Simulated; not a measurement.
# Pr4Ge6Li4, a composed functional: a self-consistent calculation at fixed positions

Program: an electronic-structure code (development build), plane waves with its own PAW datasets. The cell is strained, with displaced atoms. It was generated, and needn't be a real material.

## Input

Lengths are in Å, energies in eV and positions fractional. Keys for the starting density, mixing and convergence are left out.

```yaml
crystal:
  lattice:
    - [4.515311, -0.005822, 0.037293]
    - [2.269922, -9.521424, 0.113443]
    - [-0.058009, 0.069985, -7.104021]
  atoms:
    - { symbol: Pr, position: [0.509477, 0.083828, 0.718264] }
    - { symbol: Pr, position: [0.533235, 0.89575, 0.266755] }
    - { symbol: Pr, position: [0.709546, 0.670372, 0.763025] }
    - { symbol: Pr, position: [0.318577, 0.315095, 0.242903] }
    - { symbol: Ge, position: [0.07539, 0.870416, 0.952084] }
    - { symbol: Ge, position: [0.883982, 0.12669, 0.441026] }
    - { symbol: Ge, position: [0.917759, 0.117234, 0.072488] }
    - { symbol: Ge, position: [0.045163, 0.871362, 0.563936] }
    - { symbol: Ge, position: [0.297298, 0.438723, 0.7456] }
    - { symbol: Ge, position: [0.704216, 0.586494, 0.254778] }
    - { symbol: Li, position: [0.192722, 0.619779, 0.446245] }
    - { symbol: Li, position: [0.748801, 0.379478, 0.938728] }
    - { symbol: Li, position: [0.80036, 0.379237, 0.571212] }
    - { symbol: Li, position: [0.192603, 0.621886, 0.065789] }
kpoints:
  mp_grid: { grid: [4, 2, 3], shift: [0.0, 0.0, 0.0] }
magnetization:
  spin_polarized: false
scf:
  occupations: { method: fermi_dirac, width: 0.0225 }
  lower_state_search: "off"
hamiltonian:
  pseudopotentials: { kind: paw }
  xc: { exchange: { rpbe: 0.32, b88: 0.68 }, correlation: pbe }
basis:
  ecutwfc: 420
```

## Result

- Free energy: -54468.8397 eV per cell, -3890.6314 eV per atom (its zero depends on the PAW datasets)
- Energy extrapolated to zero smearing: -54468.7603 eV per cell
- Valence electrons: 148
- k-points at the start of the run: 14
- Spin: not polarised

Electrons near each atom are the smooth valence density's integral over a sphere (radii in Å: Pr 1.40, Ge 1.40, Li 1.40). The spheres may overlap, only waves up to 11 Å⁻¹ are summed, and the values aren't ionic charges.

| Atom | Electrons |
|---|---|
| Pr 1 | 10.42 |
| Pr 2 | 10.42 |
| Pr 3 | 10.40 |
| Pr 4 | 10.38 |
| Ge 5 | 12.96 |
| Ge 6 | 13.05 |
| Ge 7 | 12.97 |
| Ge 8 | 12.99 |
| Ge 9 | 12.92 |
| Ge 10 | 12.88 |
| Li 11 | 2.91 |
| Li 12 | 2.85 |
| Li 13 | 2.87 |
| Li 14 | 2.91 |

Long-wave Fourier components of the smooth valence density, as its integral over the cell times exp(-iG·r), in electrons:

| h k l | d, Å | Re | Im |
|---|---|---|---|
| 0 1 0 | 9.517 | 14.8 | 3.57 |
| 0 0 1 | 7.102 | -2.71 | -1.47 |
| 0 1 -1 | 5.747 | 4.09 | 4.28 |
| 0 1 1 | 5.639 | -8.12 | -0.91 |
| 0 2 0 | 4.758 | 10.0 | -2.38 |
| 1 1 0 | 4.395 | 17.6 | 8.77 |
| 1 0 0 | 4.391 | 13.3 | 7.91 |
| 0 2 -1 | 3.990 | 10.6 | -3.74 |
| 0 2 1 | 3.918 | -12.6 | 6.22 |
| 1 1 -1 | 3.772 | 22.4 | -3.86 |
| 1 0 -1 | 3.754 | -10.8 | -4.36 |
| 1 0 1 | 3.716 | 14.8 | -2.99 |
| 1 1 1 | 3.704 | -17.4 | -2.95 |
| 1 2 0 | 3.683 | 31.9 | 0.51 |

This state isn't known to be the ground state.
